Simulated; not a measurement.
# Sm2In6, r2SCAN: a self-consistent calculation at fixed positions

Program: an electronic-structure code (development build), plane waves with its own PAW datasets. The cell is a slab in vacuum. It was generated, and needn't be a real material.

## Input

Lengths are in Å, energies in eV and positions fractional. Keys for the starting density, mixing and convergence are left out.

```yaml
crystal:
  lattice:
    - [13.142739, 0.0, 0.0]
    - [-0.043437, 4.454246, 0.0]
    - [0.0, 0.0, 16.389154]
  atoms:
    - { symbol: Sm, position: [0.795506, 0.771422, 0.090171], spin: 5.0 }
    - { symbol: Sm, position: [0.377841, 0.245007, 0.124558], spin: -5.0 }
    - { symbol: In, position: [0.025315, 0.981692, 0.029876] }
    - { symbol: In, position: [0.151663, 0.528455, 0.189056] }
    - { symbol: In, position: [0.226682, 0.779313, 0.044456] }
    - { symbol: In, position: [0.943179, 0.28359, 0.186617] }
    - { symbol: In, position: [0.539982, 0.717338, 0.062288] }
    - { symbol: In, position: [0.634502, 0.247078, 0.165446] }
kpoints:
  mp_grid: { grid: [2, 4, 1], shift: [0.5, 0.5, 0.0] }
magnetization:
  spin_polarized: true
scf:
  occupations: { method: gaussian, width: 0.0641 }
hamiltonian:
  pseudopotentials: { kind: paw }
  xc: r2scan
basis:
  ecutwfc: 500
```

## Result

- Free energy: -50184.4439 eV per cell, -6273.0555 eV per atom (its zero depends on the PAW datasets)
- Energy extrapolated to zero smearing: -50184.4350 eV per cell
- Valence electrons: 110
- k-points at the start of the run: 4
- Spin: collinear
- Total spin moment of the cell: about 0.0 μB

Electrons near each atom are the smooth valence density's integral over a sphere (radii in Å: Sm 1.40, In 1.40). The spheres may overlap, only waves up to 11 Å⁻¹ are summed, and the values aren't ionic charges. The spin moments are the program's own, from other spheres that don't overlap.

| Atom | Electrons | Spin moment, μB |
|---|---|---|
| Sm 1 | 13.71 | 5.87 |
| Sm 2 | 13.72 | -5.84 |
| In 3 | 11.37 | 0.01 |
| In 4 | 11.38 | -0.01 |
| In 5 | 11.46 | -0.02 |
| In 6 | 11.36 | 0.03 |
| In 7 | 11.43 | -0.07 |
| In 8 | 11.40 | 0.06 |

Long-wave Fourier components of the smooth valence density, as its integral over the cell times exp(-iG·r), in electrons:

| h k l | d, Å | Re | Im |
|---|---|---|---|
| 0 0 1 | 16.389 | 76.7 | -64.5 |
| 1 0 0 | 13.142 | 6.09 | -3.72 |
| 1 0 1 | 10.253 | 2.03 | -6.65 |
| 1 0 -1 | 10.253 | 1.00 | -0.41 |
| 0 0 2 | 8.195 | 13.1 | -73.7 |
| 1 0 2 | 6.954 | -1.33 | -0.52 |
| 1 0 -2 | 6.954 | -4.75 | -7.77 |
| 2 0 0 | 6.571 | 2.54 | -6.16 |
| 2 0 1 | 6.099 | -1.64 | -3.07 |
| 2 0 -1 | 6.099 | 4.46 | -2.46 |
| 0 0 3 | 5.463 | -20.8 | -37.6 |
| 2 0 2 | 5.126 | 1.62 | 3.24 |
| 2 0 -2 | 5.126 | -0.65 | -0.87 |
| 1 0 3 | 5.045 | 5.72 | 5.53 |

This state isn't known to be the ground state. An open f shell has many self-consistent states, and a run often ends in a higher one.
